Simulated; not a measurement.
# HfHg2F8Rb2, PBE: a self-consistent calculation at fixed positions

Program: an electronic-structure code (development build), plane waves with its own PAW datasets. The cell is a crystal's, with a point defect. It was generated, and needn't be a real material.

## Input

Lengths are in Å, energies in eV and positions fractional. Keys for the starting density, mixing and convergence are left out.

```yaml
crystal:
  lattice:
    - [5.145621, 3.015461, -0.047759]
    - [5.109795, -2.955312, -0.055915]
    - [3.090964, 0.006582, -8.296582]
  atoms:
    - { symbol: Hf, position: [0.144715, 0.148278, 0.587] }
    - { symbol: Hg, position: [0.883835, 0.830937, 0.407358] }
    - { symbol: F, position: [0.92586, 0.933396, 0.677807] }
    - { symbol: F, position: [0.078758, 0.066055, 0.317663] }
    - { symbol: F, position: [0.92813, 0.369487, 0.862059] }
    - { symbol: F, position: [0.656078, 0.119263, 0.127446] }
    - { symbol: F, position: [0.113752, 0.62062, 0.151612] }
    - { symbol: F, position: [0.384647, 0.864752, 0.870174] }
    - { symbol: Hg, position: [0.980173, 0.025628, 0.014574] }
    - { symbol: Rb, position: [0.37711, 0.397814, 0.82555] }
    - { symbol: Rb, position: [0.628228, 0.619647, 0.175828] }
    - { symbol: F, position: [0.336423, 0.372589, 0.517763] }
    - { symbol: F, position: [0.64587, 0.663458, 0.508941] }
kpoints:
  mp_grid: { grid: [4, 4, 2], shift: [0.5, 0.0, 0.5] }
magnetization:
  spin_polarized: false
scf:
  occupations: { method: fermi_dirac }
  lower_state_search: "off"
hamiltonian:
  pseudopotentials: { kind: paw }
  xc: pbe
basis:
  ecutwfc: 420
```

## Result

- Free energy: -56350.5821 eV per cell, -4334.6602 eV per atom (its zero depends on the PAW datasets)
- Energy extrapolated to zero smearing: -56350.5246 eV per cell
- Valence electrons: 140
- k-points at the start of the run: 16
- Spin: not polarised

Electrons near each atom are the smooth valence density's integral over a sphere (radii in Å: Hf 1.40, Hg 1.40, F 0.96, Rb 1.40). The spheres may overlap, only waves up to 11 Å⁻¹ are summed, and the values aren't ionic charges.

| Atom | Electrons |
|---|---|
| Hf 1 | 23.68 |
| Hg 2 | 18.68 |
| F 3 | 6.67 |
| F 4 | 6.65 |
| F 5 | 6.71 |
| F 6 | 6.86 |
| F 7 | 6.67 |
| F 8 | 6.63 |
| Hg 9 | 19.25 |
| Rb 10 | 7.46 |
| Rb 11 | 7.45 |
| F 12 | 6.70 |
| F 13 | 6.68 |

Long-wave Fourier components of the smooth valence density, as its integral over the cell times exp(-iG·r), in electrons:

| h k l | d, Å | Re | Im |
|---|---|---|---|
| 0 0 1 | 8.265 | -12.1 | 1.36 |
| 1 0 0 | 5.094 | 39.4 | -4.82 |
| 0 1 0 | 5.039 | 31.1 | -3.82 |
| 1 1 1 | 4.990 | 42.6 | -0.32 |
| 1 1 0 | 4.787 | 10.5 | -5.11 |
| 1 0 1 | 4.755 | 12.9 | 5.22 |
| 0 1 1 | 4.722 | 17.0 | -0.87 |
| 0 0 2 | 4.132 | 24.1 | -8.78 |
| 1 0 -1 | 4.012 | -23.0 | 9.71 |
| 0 1 -1 | 3.978 | -20.0 | -0.57 |
| 1 1 2 | 3.894 | -5.05 | -6.12 |
| 1 1 -1 | 3.618 | 4.04 | 6.46 |
| 1 0 2 | 3.553 | 2.58 | -3.38 |
| 0 1 2 | 3.545 | -3.19 | -10.3 |

This state isn't known to be the ground state.
